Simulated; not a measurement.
# IrLa2In7, PBE: a self-consistent calculation at fixed positions

Program: an electronic-structure code (development build), plane waves with its own PAW datasets. The cell is a crystal's, with a point defect. It was generated, and needn't be a real material.

## Input

Lengths are in Å, energies in eV and positions fractional. Keys for the starting density, mixing and convergence are left out.

```yaml
crystal:
  lattice:
    - [4.763232, 0.019577, 0.054247]
    - [0.019577, 4.752121, -0.002174]
    - [0.141922, -0.005687, 12.306517]
  atoms:
    - { symbol: Ir, position: [0.995041, 0.011677, 0.493328] }
    - { symbol: La, position: [0.049308, 0.021701, 0.800771] }
    - { symbol: La, position: [0.98644, 0.018756, 0.201243] }
    - { symbol: In, position: [0.48104, 0.009147, 0.989757] }
    - { symbol: In, position: [0.001429, 0.48204, 0.008488] }
    - { symbol: In, position: [0.998031, 0.491602, 0.630963] }
    - { symbol: In, position: [0.466639, 0.028378, 0.614833] }
    - { symbol: In, position: [0.995572, 0.476186, 0.377992] }
    - { symbol: In, position: [0.474408, 0.024471, 0.389122] }
    - { symbol: In, position: [0.514161, 0.501484, 0.81045] }
kpoints:
  mp_grid: { grid: [4, 4, 2], shift: [0.0, 0.0, 0.5] }
magnetization:
  spin_polarized: false
scf:
  occupations: { method: methfessel_paxton, width: 0.0334 }
  lower_state_search: "off"
hamiltonian:
  pseudopotentials: { kind: paw }
  xc: pbe
basis:
  ecutwfc: 420
```

## Result

- Free energy: -63622.7784 eV per cell, -6362.2778 eV per atom (its zero depends on the PAW datasets)
- Energy extrapolated to zero smearing: -63622.7783 eV per cell
- Valence electrons: 130
- k-points at the start of the run: 16
- Spin: not polarised

Electrons near each atom are the smooth valence density's integral over a sphere (radii in Å: Ir 1.40, La 1.40, In 1.40). The spheres may overlap, only waves up to 11 Å⁻¹ are summed, and the values aren't ionic charges.

| Atom | Electrons |
|---|---|
| Ir 1 | 15.98 |
| La 2 | 8.32 |
| La 3 | 8.18 |
| In 4 | 11.44 |
| In 5 | 11.42 |
| In 6 | 11.50 |
| In 7 | 11.57 |
| In 8 | 11.55 |
| In 9 | 11.60 |
| In 10 | 11.47 |

Long-wave Fourier components of the smooth valence density, as its integral over the cell times exp(-iG·r), in electrons:

| h k l | d, Å | Re | Im |
|---|---|---|---|
| 0 0 1 | 12.304 | -17.0 | 11.8 |
| 0 0 2 | 6.152 | 18.3 | 9.32 |
| 1 0 0 | 4.762 | 17.7 | -4.89 |
| 0 1 0 | 4.752 | 17.3 | -9.85 |
| 1 0 1 | 4.476 | -9.86 | -10.2 |
| 0 1 -1 | 4.434 | -13.4 | 11.5 |
| 0 1 1 | 4.431 | -14.4 | -6.10 |
| 1 0 -1 | 4.407 | -14.2 | 11.4 |
| 0 0 3 | 4.101 | 11.3 | -6.64 |
| 1 0 2 | 3.808 | 7.14 | -8.07 |
| 0 1 -2 | 3.763 | 12.0 | 1.09 |
| 0 1 2 | 3.759 | 13.4 | -4.57 |
| 1 0 -2 | 3.725 | 6.67 | 6.33 |
| 1 1 0 | 3.378 | -21.3 | -7.26 |

This state isn't known to be the ground state.
